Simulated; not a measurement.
# K2FeCl6Na, revPBE: a self-consistent calculation at fixed positions

Program: an electronic-structure code (development build), plane waves with its own PAW datasets. The cell is a known structure type with other elements put in, then strained and with its atoms displaced. It was generated, and needn't be a real material.

## Input

Lengths are in Å, energies in eV and positions fractional. Keys for the starting density, mixing and convergence are left out.

```yaml
crystal:
  lattice:
    - [0.144156, 4.927595, 4.880247]
    - [4.91783, 0.153034, 4.871369]
    - [5.07751, 5.078396, -0.006645]
  atoms:
    - { symbol: K, position: [0.757798, 0.755067, 0.732951] }
    - { symbol: K, position: [0.253135, 0.246389, 0.248411] }
    - { symbol: Fe, position: [0.989491, 0.00387, 0.001897] }
    - { symbol: Cl, position: [0.768662, 0.788349, 0.224502] }
    - { symbol: Cl, position: [0.226555, 0.228318, 0.788222] }
    - { symbol: Cl, position: [0.228162, 0.763172, 0.772395] }
    - { symbol: Cl, position: [0.750118, 0.240668, 0.236252] }
    - { symbol: Cl, position: [0.795579, 0.20972, 0.765677] }
    - { symbol: Cl, position: [0.238364, 0.774978, 0.217287] }
    - { symbol: Na, position: [0.493526, 0.491695, 0.502837] }
kpoints:
  mp_grid: { grid: [3, 3, 3], shift: [0.5, 0.5, 0.0] }
magnetization:
  spin_polarized: false
scf:
  occupations: { method: fermi_dirac }
  lower_state_search: "off"
hamiltonian:
  pseudopotentials: { kind: paw }
  xc: revpbe
basis:
  ecutwfc: 420
```

## Result

- Free energy: -15560.1447 eV per cell, -1556.0145 eV per atom (its zero depends on the PAW datasets)
- Energy extrapolated to zero smearing: -15560.0184 eV per cell
- Valence electrons: 85
- k-points at the start of the run: 14
- Spin: not polarised

Electrons near each atom are the smooth valence density's integral over a sphere (radii in Å: K 1.40, Fe 1.40, Cl 1.28, Na 1.40). The spheres may overlap, only waves up to 11 Å⁻¹ are summed, and the values aren't ionic charges.

| Atom | Electrons |
|---|---|
| K 1 | 7.80 |
| K 2 | 7.80 |
| Fe 3 | 16.21 |
| Cl 4 | 6.34 |
| Cl 5 | 6.30 |
| Cl 6 | 6.27 |
| Cl 7 | 6.27 |
| Cl 8 | 6.34 |
| Cl 9 | 6.28 |
| Na 10 | 8.35 |

Long-wave Fourier components of the smooth valence density, as its integral over the cell times exp(-iG·r), in electrons:

| h k l | d, Å | Re | Im |
|---|---|---|---|
| 0 0 1 | 5.789 | 11.1 | -0.11 |
| 1 1 1 | 5.779 | 10.7 | -0.30 |
| 1 0 0 | 5.559 | 10.8 | 0.41 |
| 0 1 0 | 5.545 | 12.0 | -0.77 |
| 1 0 1 | 4.920 | 19.2 | 1.33 |
| 0 1 1 | 4.919 | 18.7 | -0.46 |
| 1 1 0 | 4.879 | 19.1 | 2.21 |
| 1 1 2 | 3.591 | 22.6 | 0.12 |
| 1 0 -1 | 3.469 | 22.3 | -2.25 |
| 2 1 1 | 3.465 | 22.5 | 4.06 |
| 0 1 -1 | 3.463 | 23.0 | -0.10 |
| 1 2 1 | 3.458 | 22.4 | 2.40 |
| 1 -1 0 | 3.376 | 22.5 | 1.76 |
| 0 1 2 | 3.017 | 5.54 | -0.52 |

This state isn't known to be the ground state.
